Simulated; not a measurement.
# Cd2C2O6, revPBE: a self-consistent calculation at fixed positions

Program: an electronic-structure code (development build), plane waves with its own PAW datasets. The cell is a known structure type with other elements put in, at an estimated volume, with no exact symmetry. It was generated, and needn't be a real material.

## Input

Lengths are in Å, energies in eV and positions fractional. Keys for the starting density, mixing and convergence are left out.

```yaml
crystal:
  lattice:
    - [4.95974198, -0.02721512, 0.01652652]
    - [-2.50343965, 4.3366734, -0.10814492]
    - [-2.46993776, 1.33048254, 5.20232238]
  atoms:
    - { symbol: Cd, position: [0.002669, 0.993702, 0.008483] }
    - { symbol: Cd, position: [0.507014, 0.512701, 0.502507] }
    - { symbol: C, position: [0.247884, 0.750661, 0.746155] }
    - { symbol: C, position: [0.745148, 0.249175, 0.243935] }
    - { symbol: O, position: [0.512198, 0.734293, 0.748114] }
    - { symbol: O, position: [0.27103, 0.037139, 0.755468] }
    - { symbol: O, position: [0.96092, 0.469129, 0.74175] }
    - { symbol: O, position: [0.481862, 0.234167, 0.258745] }
    - { symbol: O, position: [0.746437, 0.995549, 0.239525] }
    - { symbol: O, position: [0.032011, 0.529034, 0.25287] }
kpoints:
  mp_grid: { grid: [5, 4, 4], shift: [0.5, 0.5, 0.0] }
magnetization:
  spin_polarized: false
scf:
  occupations: { method: gaussian, width: 0.0251 }
  lower_state_search: "off"
hamiltonian:
  pseudopotentials: { kind: paw }
  xc: revpbe
basis:
  ecutwfc: 420
```

## Result

- Free energy: -20433.9225 eV per cell, -2043.3923 eV per atom (its zero depends on the PAW datasets)
- Energy extrapolated to zero smearing: -20433.9225 eV per cell
- Valence electrons: 84
- k-points at the start of the run: 40
- Spin: not polarised

Electrons near each atom are the smooth valence density's integral over a sphere (radii in Å: Cd 1.40, C 1.06, O 0.95). The spheres may overlap, only waves up to 11 Å⁻¹ are summed, and the values aren't ionic charges.

| Atom | Electrons |
|---|---|
| Cd 1 | 18.73 |
| Cd 2 | 18.81 |
| C 3 | 4.92 |
| C 4 | 5.49 |
| O 5 | 5.89 |
| O 6 | 5.80 |
| O 7 | 5.79 |
| O 8 | 5.94 |
| O 9 | 5.97 |
| O 10 | 5.82 |

Long-wave Fourier components of the smooth valence density, as its integral over the cell times exp(-iG·r), in electrons:

| h k l | d, Å | Re | Im |
|---|---|---|---|
| 0 0 1 | 5.239 | -0.18 | -0.65 |
| 0 1 0 | 4.215 | 0.08 | 0.77 |
| 1 -1 -1 | 4.136 | -0.05 | -1.82 |
| 1 0 0 | 4.112 | -1.00 | 0.50 |
| 1 -1 0 | 3.833 | 17.0 | -0.64 |
| 1 0 -1 | 3.788 | 18.8 | 0.94 |
| 0 1 1 | 3.713 | 19.4 | -2.66 |
| 0 1 -1 | 2.977 | 37.4 | 1.43 |
| 1 0 1 | 2.870 | 35.7 | -1.91 |
| 1 -1 -2 | 2.866 | 35.7 | 1.25 |
| 0 0 2 | 2.620 | -3.21 | -2.08 |
| 1 -1 1 | 2.578 | 0.48 | -0.20 |
| 1 0 -2 | 2.556 | -0.23 | 1.79 |
| 1 -2 -1 | 2.502 | 16.6 | 0.16 |

This state isn't known to be the ground state.
